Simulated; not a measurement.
# Ta2O6Li2, r2SCAN: a self-consistent calculation at fixed positions

Program: an electronic-structure code (development build), plane waves with its own PAW datasets. The cell matches entry 2311711 of the Crystallography Open Database, at 1.031 times its volume per atom.

## Input

Lengths are in Å, energies in eV and positions fractional. Keys for the starting density, mixing and convergence are left out.

```yaml
crystal:
  lattice:
    - [2.60004458, 1.50113685, 4.63543301]
    - [-2.60004458, 1.50113685, 4.63543301]
    - [0.0, -3.0022737, 4.63543301]
  atoms:
    - { symbol: Ta, position: [0.0013, 0.0013, 0.0013] }
    - { symbol: Ta, position: [0.5013, 0.5013, 0.5013] }
    - { symbol: O, position: [0.1203, 0.3642, 0.7258] }
    - { symbol: O, position: [0.7258, 0.1203, 0.3642] }
    - { symbol: O, position: [0.3642, 0.7258, 0.1203] }
    - { symbol: O, position: [0.2258, 0.8642, 0.6203] }
    - { symbol: O, position: [0.8642, 0.6203, 0.2258] }
    - { symbol: O, position: [0.6203, 0.2258, 0.8642] }
    - { symbol: Li, position: [0.282, 0.282, 0.282] }
    - { symbol: Li, position: [0.782, 0.782, 0.782] }
kpoints:
  mp_grid: { grid: [4, 4, 4], shift: [0.5, 0.5, 0.5] }
magnetization:
  spin_polarized: false
scf:
  occupations: { method: fermi_dirac }
  lower_state_search: "off"
hamiltonian:
  pseudopotentials: { kind: paw }
  xc: r2scan
basis:
  ecutwfc: 500
```

## Result

- Free energy: -23724.1998 eV per cell, -2372.4200 eV per atom (its zero depends on the PAW datasets)
- Energy extrapolated to zero smearing: -23724.1998 eV per cell
- Valence electrons: 68
- k-points at the start of the run: 10
- Spin: not polarised

Electrons near each atom are the smooth valence density's integral over a sphere (radii in Å: Ta 1.40, O 0.95, Li 1.40). The spheres may overlap, only waves up to 11 Å⁻¹ are summed, and the values aren't ionic charges.

| Atom | Electrons |
|---|---|
| Ta 1 | 11.75 |
| Ta 2 | 11.75 |
| O 3 | 5.82 |
| O 4 | 5.82 |
| O 5 | 5.82 |
| O 6 | 5.82 |
| O 7 | 5.82 |
| O 8 | 5.82 |
| Li 9 | 3.14 |
| Li 10 | 3.14 |

Long-wave Fourier components of the smooth valence density, as its integral over the cell times exp(-iG·r), in electrons:

| h k l | d, Å | Re | Im |
|---|---|---|---|
| 0 1 1 | 3.780 | 16.2 | 3.28 |
| 1 0 1 | 3.780 | 16.2 | 3.28 |
| 1 1 0 | 3.780 | 16.2 | 3.28 |
| 1 1 2 | 2.752 | 10.0 | -3.29 |
| 1 2 1 | 2.752 | 10.0 | -3.29 |
| 2 1 1 | 2.752 | 10.0 | -3.29 |
| 0 1 -1 | 2.600 | 2.74 | 0.00 |
| 1 0 -1 | 2.600 | 2.74 | 0.00 |
| 1 -1 0 | 2.600 | 2.74 | 0.00 |
| 2 2 2 | 2.318 | -11.3 | -7.95 |
| 0 1 2 | 2.268 | 16.5 | 4.24 |
| 1 2 0 | 2.268 | 16.5 | 4.24 |
| 0 2 1 | 2.268 | -16.5 | -4.24 |
| 1 0 2 | 2.268 | -16.5 | -4.24 |

This state isn't known to be the ground state.
